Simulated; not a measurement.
# Hg2Cs2YLaSe6, a composed functional: a self-consistent calculation at fixed positions

Program: an electronic-structure code (development build), plane waves with its own PAW datasets. The cell is a crystal's, with a point defect. It was generated, and needn't be a real material.

## Input

Lengths are in Å, energies in eV and positions fractional. Keys for the starting density, mixing and convergence are left out.

```yaml
crystal:
  lattice:
    - [4.162401, 0.054789, 0.036316]
    - [1.978443, -7.706369, 0.137075]
    - [-0.094578, 0.165128, -11.288032]
  atoms:
    - { symbol: Hg, position: [0.46139, 0.091089, 0.741903] }
    - { symbol: Hg, position: [0.522927, 0.906694, 0.246871] }
    - { symbol: Cs, position: [0.756896, 0.511618, 0.745783] }
    - { symbol: Cs, position: [0.256352, 0.483738, 0.23564] }
    - { symbol: "Y", position: [0.968757, 0.019553, 0.002928] }
    - { symbol: La, position: [0.993514, 0.00325, 0.488843] }
    - { symbol: Se, position: [0.387993, 0.24158, 0.952182] }
    - { symbol: Se, position: [0.605082, 0.755009, 0.455626] }
    - { symbol: Se, position: [0.630151, 0.748824, 0.048066] }
    - { symbol: Se, position: [0.381693, 0.241952, 0.542424] }
    - { symbol: Se, position: [0.035428, 0.886297, 0.754092] }
    - { symbol: Se, position: [0.951268, 0.120429, 0.249278] }
kpoints:
  mp_grid: { grid: [5, 3, 2], shift: [0.0, 0.0, 0.0] }
magnetization:
  spin_polarized: false
scf:
  occupations: { method: fermi_dirac }
  lower_state_search: "off"
hamiltonian:
  pseudopotentials: { kind: paw }
  xc: { exchange: pbe, correlation: lyp }
basis:
  ecutwfc: 420
```

## Result

- Free energy: -81849.8168 eV per cell, -6820.8181 eV per atom (its zero depends on the PAW datasets)
- Energy extrapolated to zero smearing: -81849.8167 eV per cell
- Valence electrons: 176
- k-points at the start of the run: 16
- Spin: not polarised

Electrons near each atom are the smooth valence density's integral over a sphere (radii in Å: Hg 1.40, Cs 1.40, Y 1.40, La 1.40, Se 1.40). The spheres may overlap, only waves up to 11 Å⁻¹ are summed, and the values aren't ionic charges.

| Atom | Electrons |
|---|---|
| Hg 1 | 18.75 |
| Hg 2 | 18.75 |
| Cs 3 | 6.69 |
| Cs 4 | 6.70 |
| Y 5 | 8.82 |
| La 6 | 8.32 |
| Se 7 | 15.16 |
| Se 8 | 15.13 |
| Se 9 | 15.08 |
| Se 10 | 15.18 |
| Se 11 | 15.15 |
| Se 12 | 15.21 |

Long-wave Fourier components of the smooth valence density, as its integral over the cell times exp(-iG·r), in electrons:

| h k l | d, Å | Re | Im |
|---|---|---|---|
| 0 0 1 | 11.283 | 0.32 | -1.09 |
| 0 1 0 | 7.729 | 58.8 | -1.74 |
| 0 1 -1 | 6.469 | -15.9 | -0.13 |
| 0 1 1 | 6.288 | 14.5 | 0.06 |
| 0 0 2 | 5.641 | -11.0 | -2.23 |
| 0 1 -2 | 4.624 | -20.5 | -1.69 |
| 0 1 2 | 4.492 | -20.4 | -0.08 |
| 1 0 0 | 4.045 | -30.4 | 1.39 |
| 1 1 0 | 3.991 | -28.5 | -0.81 |
| 0 2 0 | 3.865 | -14.9 | -3.53 |
| 1 0 -1 | 3.819 | -10.2 | 2.05 |
| 1 0 1 | 3.797 | 15.6 | 2.90 |
| 1 1 -1 | 3.792 | 25.0 | 3.51 |
| 0 0 3 | 3.761 | -1.15 | -1.85 |

This state isn't known to be the ground state.
